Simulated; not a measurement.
# CrSiB3, r2SCAN: a self-consistent calculation at fixed positions

Program: an electronic-structure code (development build), plane waves with its own PAW datasets. The cell is a crystal's, with a point defect. It was generated, and needn't be a real material.

## Input

Lengths are in Å, energies in eV and positions fractional. Keys for the starting density, mixing and convergence are left out.

```yaml
crystal:
  lattice:
    - [0.087695, -0.016483, 3.144628]
    - [2.605602, -3.040207, 1.660557]
    - [2.451776, 2.982966, -1.515557]
  atoms:
    - { symbol: Cr, position: [0.020363, 0.01115, 0.009951] }
    - { symbol: Si, position: [0.356884, 0.85682, 0.55801] }
    - { symbol: B, position: [0.644478, 0.135589, 0.442751] }
    - { symbol: B, position: [0.662383, 0.547322, 0.860573] }
    - { symbol: B, position: [0.374263, 0.467253, 0.172946] }
kpoints:
  mp_grid: { grid: [6, 5, 5], shift: [0.0, 0.0, 0.0] }
magnetization:
  spin_polarized: false
scf:
  occupations: { method: fermi_dirac }
  lower_state_search: "off"
hamiltonian:
  pseudopotentials: { kind: paw }
  xc: r2scan
basis:
  ecutwfc: 500
```

## Result

- Free energy: -4489.8843 eV per cell, -897.9769 eV per atom (its zero depends on the PAW datasets)
- Energy extrapolated to zero smearing: -4489.8473 eV per cell
- Valence electrons: 27
- k-points at the start of the run: 76
- Spin: not polarised

Electrons near each atom are the smooth valence density's integral over a sphere (radii in Å: Cr 1.40, Si 1.40, B 1.15). The spheres may overlap, only waves up to 11 Å⁻¹ are summed, and the values aren't ionic charges.

| Atom | Electrons |
|---|---|
| Cr 1 | 14.09 |
| Si 2 | 4.66 |
| B 3 | 3.13 |
| B 4 | 2.96 |
| B 5 | 2.99 |

Long-wave Fourier components of the smooth valence density, as its integral over the cell times exp(-iG·r), in electrons:

| h k l | d, Å | Re | Im |
|---|---|---|---|
| 0 1 0 | 3.908 | 9.69 | -0.53 |
| 0 0 1 | 3.824 | 9.37 | -0.89 |
| 0 1 -1 | 3.003 | 7.72 | 0.14 |
| 1 1 -1 | 2.794 | 6.45 | -1.44 |
| 1 0 0 | 2.772 | 6.09 | -0.73 |
| 1 1 0 | 2.737 | 10.0 | -1.56 |
| 1 0 -1 | 2.602 | 9.63 | -0.94 |
| 0 1 1 | 2.525 | 5.28 | -0.69 |
| 1 2 -1 | 2.043 | 6.70 | -1.66 |
| 1 0 1 | 2.003 | 5.95 | -1.25 |
| 1 -1 0 | 1.970 | 6.60 | -0.28 |
| 1 1 -2 | 1.963 | 5.82 | -0.25 |
| 0 2 0 | 1.954 | 7.01 | -1.43 |
| 1 2 0 | 1.932 | 6.37 | -1.32 |

This state isn't known to be the ground state.
